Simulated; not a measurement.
# BCr3Nd, HSE06: a self-consistent calculation at fixed positions

Program: an electronic-structure code (development build), plane waves with its own PAW datasets. The cell is a known structure type with other elements put in, at an estimated volume. It was generated, and needn't be a real material.

## Input

Lengths are in Å, energies in eV and positions fractional. Keys for the starting density, mixing and convergence are left out.

```yaml
crystal:
  lattice:
    - [4.040558, 0.0, 0.0]
    - [0.0, 4.040558, 0.0]
    - [0.0, 0.0, 4.040558]
  atoms:
    - { symbol: B, position: [0.5, 0.5, 0.5] }
    - { symbol: Cr, position: [0.0, 0.5, 0.5] }
    - { symbol: Cr, position: [0.5, 0.0, 0.5] }
    - { symbol: Cr, position: [0.5, 0.5, 0.0] }
    - { symbol: Nd, position: [0.0, 0.0, 0.0] }
kpoints:
  mp_grid: { grid: [3, 3, 3], shift: [0, 0, 0] }
magnetization:
  spin_polarized: false
scf:
  occupations: { method: fermi_dirac }
hamiltonian:
  pseudopotentials: { kind: paw }
  xc: hse06
basis:
  ecutwfc: 420
```

## Result

The hybrid ran on the mesh above. Its free energy and density were then corrected to a 5×5×5 mesh, by adding the change that a PBE run showed between the two meshes.

- Free energy: -17610.3454 eV per cell, -3522.0691 eV per atom (its zero depends on the PAW datasets)
- Valence electrons: 59
- Spin: not polarised

Electrons near each atom are the smooth valence density's integral over a sphere (radii in Å: B 1.15, Cr 1.40, Nd 1.40). The spheres may overlap, only waves up to 11 Å⁻¹ are summed, and the values aren't ionic charges.

| Atom | Electrons |
|---|---|
| B 1 | 3.55 |
| Cr 2 | 13.82 |
| Cr 3 | 13.84 |
| Cr 4 | 13.83 |
| Nd 5 | 11.85 |

Long-wave Fourier components of the smooth valence density, as its integral over the cell times exp(-iG·r), in electrons:

| h k l | d, Å | Re | Im |
|---|---|---|---|
| 0 0 1 | 4.041 | -4.16 | 0.00 |
| 0 1 0 | 4.041 | -4.18 | 0.00 |
| 1 0 0 | 4.041 | -4.21 | 0.00 |
| 0 1 1 | 2.857 | -1.67 | 0.00 |
| 0 1 -1 | 2.857 | -1.67 | 0.00 |
| 1 0 1 | 2.857 | -1.64 | 0.00 |
| 1 0 -1 | 2.857 | -1.64 | 0.00 |
| 1 1 0 | 2.857 | -1.65 | 0.00 |
| 1 -1 0 | 2.857 | -1.65 | 0.00 |
| 1 1 1 | 2.333 | 26.3 | 0.00 |
| 1 1 -1 | 2.333 | 26.3 | 0.00 |
| 1 -1 1 | 2.333 | 26.3 | 0.00 |
| 1 -1 -1 | 2.333 | 26.3 | 0.00 |
| 0 0 2 | 2.020 | 23.4 | 0.00 |

This state isn't known to be the ground state.
